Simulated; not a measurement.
# PbTe, PBE: a self-consistent calculation at fixed positions

Program: an electronic-structure code (development build), plane waves with its own PAW datasets. The cell is a known structure type with other elements put in, at an estimated volume. It was generated, and needn't be a real material.

## Input

Lengths are in Å, energies in eV and positions fractional. Keys for the starting density, mixing and convergence are left out.

```yaml
crystal:
  lattice:
    - [0.0, 3.222814, 3.222814]
    - [3.222814, 0.0, 3.222814]
    - [3.222814, 3.222814, 0.0]
  atoms:
    - { symbol: Pb, position: [0.0, 0.0, 0.0] }
    - { symbol: Te, position: [0.5, 0.5, 0.5] }
kpoints:
  mp_grid: { grid: [5, 5, 5], shift: [0.0, 0.0, 0.0] }
magnetization:
  spin_polarized: false
scf:
  occupations: { method: fermi_dirac }
  lower_state_search: "off"
hamiltonian:
  pseudopotentials: { kind: paw }
  xc: pbe
basis:
  ecutwfc: 420
```

## Result

- Free energy: -18887.1585 eV per cell, -9443.5793 eV per atom (its zero depends on the PAW datasets)
- Energy extrapolated to zero smearing: -18887.1582 eV per cell
- Valence electrons: 30
- k-points at the start of the run: 10
- Spin: not polarised

Electrons near each atom are the smooth valence density's integral over a sphere (radii in Å: Pb 1.40, Te 1.40). The spheres may overlap, only waves up to 11 Å⁻¹ are summed, and the values aren't ionic charges.

| Atom | Electrons |
|---|---|
| Pb 1 | 11.88 |
| Te 2 | 14.12 |

Long-wave Fourier components of the smooth valence density, as its integral over the cell times exp(-iG·r), in electrons:

| h k l | d, Å | Re | Im |
|---|---|---|---|
| 0 1 0 | 3.721 | -2.10 | 0.00 |
| 1 0 0 | 3.721 | -2.10 | 0.00 |
| 0 0 1 | 3.721 | -2.10 | 0.00 |
| 1 1 1 | 3.721 | -2.10 | 0.00 |
| 1 1 0 | 3.223 | 18.0 | 0.00 |
| 0 1 1 | 3.223 | 18.0 | 0.00 |
| 1 0 1 | 3.223 | 18.0 | 0.00 |
| 1 2 1 | 2.279 | 12.3 | 0.00 |
| 1 -1 0 | 2.279 | 12.3 | 0.00 |
| 2 1 1 | 2.279 | 12.3 | 0.00 |
| 0 1 -1 | 2.279 | 12.3 | 0.00 |
| 1 0 -1 | 2.279 | 12.3 | 0.00 |
| 1 1 2 | 2.279 | 12.3 | 0.00 |
| 1 2 0 | 1.943 | -1.64 | 0.00 |

This state isn't known to be the ground state.
